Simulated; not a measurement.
# Ag2Sm2, r2SCAN +U: a self-consistent calculation at fixed positions

Program: an electronic-structure code (development build), plane waves with its own PAW datasets. The cell matches entry 1509544 of the Crystallography Open Database, at 1.010 times its volume per atom.

## Input

Lengths are in Å, energies in eV and positions fractional. Keys for the starting density, mixing and convergence are left out.

```yaml
crystal:
  lattice:
    - [3.68519958, 0.0, 0.0]
    - [0.0, 3.68519958, 0.0]
    - [0.0, 0.0, 7.37039916]
  atoms:
    - { symbol: Ag, position: [0.0, 0.0, 0.0] }
    - { symbol: Ag, position: [0.0, 0.0, 0.5] }
    - { symbol: Sm, position: [0.5, 0.5, 0.25], spin: 5.0 }
    - { symbol: Sm, position: [0.5, 0.5, 0.75], spin: 5.0 }
kpoints:
  mp_grid: { grid: [5, 5, 3], shift: [0.0, 0.0, 0.5] }
magnetization:
  spin_polarized: true
scf:
  occupations: { method: fermi_dirac }
hamiltonian:
  pseudopotentials: { kind: paw }
  xc: r2scan
  hubbard:
    projectors: all-electron-ortho-atomic
    sites: [{ species: Sm, l: f, u_eff: 2.29 }]
basis:
  ecutwfc: 500
```

## Result

- Free energy: -31724.8832 eV per cell, -7931.2208 eV per atom (its zero depends on the PAW datasets)
- Energy extrapolated to zero smearing: -31724.8200 eV per cell
- Valence electrons: 70
- k-points at the start of the run: 38 (the crystal's symmetry wasn't imposed)
- Spin: collinear
- Total spin moment of the cell: about 12.4 μB

Electrons near each atom are the smooth valence density's integral over a sphere (radii in Å: Ag 1.40, Sm 1.40). The spheres may overlap, only waves up to 11 Å⁻¹ are summed, and the values aren't ionic charges. The spin moments are the program's own, from other spheres that don't overlap.

| Atom | Electrons | Spin moment, μB |
|---|---|---|
| Ag 1 | 18.15 | 0.05 |
| Ag 2 | 18.15 | 0.05 |
| Sm 3 | 13.80 | 5.84 |
| Sm 4 | 13.80 | 5.83 |

Long-wave Fourier components of the smooth valence density, as its integral over the cell times exp(-iG·r), in electrons:

| h k l | d, Å | Re | Im |
|---|---|---|---|
| 0 0 2 | 3.685 | 8.05 | 0.00 |
| 0 1 0 | 3.685 | 8.05 | 0.00 |
| 1 0 0 | 3.685 | 8.05 | 0.00 |
| 0 1 2 | 2.606 | 37.7 | 0.00 |
| 0 1 -2 | 2.606 | 37.7 | 0.00 |
| 1 0 2 | 2.606 | 37.7 | 0.00 |
| 1 0 -2 | 2.606 | 37.7 | 0.00 |
| 1 1 0 | 2.606 | 37.7 | 0.00 |
| 1 -1 0 | 2.606 | 37.7 | 0.00 |
| 1 1 1 | 2.457 | 0.00 | -0.02 |
| 1 1 -1 | 2.457 | 0.00 | 0.02 |
| 1 -1 1 | 2.457 | 0.00 | -0.02 |
| 1 -1 -1 | 2.457 | 0.00 | 0.02 |
| 1 1 2 | 2.128 | 6.22 | 0.00 |

This state isn't known to be the ground state. An open f shell has many self-consistent states, and a run often ends in a higher one.
